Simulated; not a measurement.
# Si6Ni3Er2, r2SCAN: a self-consistent calculation at fixed positions

Program: an electronic-structure code (development build), plane waves with its own PAW datasets. The cell is a known structure type with other elements put in, at an estimated volume. It was generated, and needn't be a real material.

## Input

Lengths are in Å, energies in eV and positions fractional. Keys for the starting density, mixing and convergence are left out.

```yaml
crystal:
  lattice:
    - [4.396502, 4.92801, 0.0]
    - [4.396502, -4.92801, 0.0]
    - [0.0, 0.0, -3.952913]
  atoms:
    - { symbol: Si, position: [0.326, 0.326, 0.5] }
    - { symbol: Si, position: [0.674, 0.674, 0.5] }
    - { symbol: Ni, position: [0.0, 0.0, 0.5] }
    - { symbol: Si, position: [0.391, 0.077, 0.5] }
    - { symbol: Si, position: [0.609, 0.923, 0.5] }
    - { symbol: Si, position: [0.077, 0.391, 0.5] }
    - { symbol: Si, position: [0.923, 0.609, 0.5] }
    - { symbol: Ni, position: [0.2246, 0.2246, 0.0] }
    - { symbol: Ni, position: [0.7754, 0.7754, 0.0] }
    - { symbol: Er, position: [0.2728, 0.7272, 0.0] }
    - { symbol: Er, position: [0.7272, 0.2728, 0.0] }
kpoints:
  mp_grid: { grid: [3, 3, 5], shift: [0.5, 0.5, 0.5] }
magnetization:
  spin_polarized: false
scf:
  occupations: { method: fermi_dirac }
  lower_state_search: standard
hamiltonian:
  pseudopotentials: { kind: paw }
  xc: r2scan
basis:
  ecutwfc: 500
```

## Result

- Free energy: -45549.1989 eV per cell, -4140.8363 eV per atom (its zero depends on the PAW datasets)
- Energy extrapolated to zero smearing: -45548.8092 eV per cell
- Valence electrons: 122
- k-points at the start of the run: 12
- Spin: not polarised

Electrons near each atom are the smooth valence density's integral over a sphere (radii in Å: Si 1.40, Ni 1.38, Er 1.40). The spheres may overlap, only waves up to 11 Å⁻¹ are summed, and the values aren't ionic charges.

| Atom | Electrons |
|---|---|
| Si 1 | 5.07 |
| Si 2 | 5.07 |
| Ni 3 | 17.52 |
| Si 4 | 4.68 |
| Si 5 | 4.68 |
| Si 6 | 4.68 |
| Si 7 | 4.68 |
| Ni 8 | 18.07 |
| Ni 9 | 18.07 |
| Er 10 | 19.95 |
| Er 11 | 19.95 |

Long-wave Fourier components of the smooth valence density, as its integral over the cell times exp(-iG·r), in electrons:

| h k l | d, Å | Re | Im |
|---|---|---|---|
| 0 1 0 | 6.561 | 14.5 | 0.00 |
| 1 0 0 | 6.561 | 14.5 | 0.00 |
| 1 -1 0 | 4.928 | 14.2 | 0.00 |
| 1 1 0 | 4.396 | 9.53 | 0.00 |
| 0 0 1 | 3.953 | 37.0 | 0.00 |
| 0 1 1 | 3.386 | -13.2 | 0.00 |
| 0 1 -1 | 3.386 | -13.2 | 0.00 |
| 1 0 1 | 3.386 | -13.2 | 0.00 |
| 1 0 -1 | 3.386 | -13.2 | 0.00 |
| 0 2 0 | 3.281 | -41.7 | 0.00 |
| 2 0 0 | 3.281 | -41.7 | 0.00 |
| 1 -1 1 | 3.083 | -14.9 | 0.00 |
| 1 -1 -1 | 3.083 | -14.9 | 0.00 |
| 1 -2 0 | 3.078 | 28.9 | 0.00 |

This state isn't known to be the ground state.
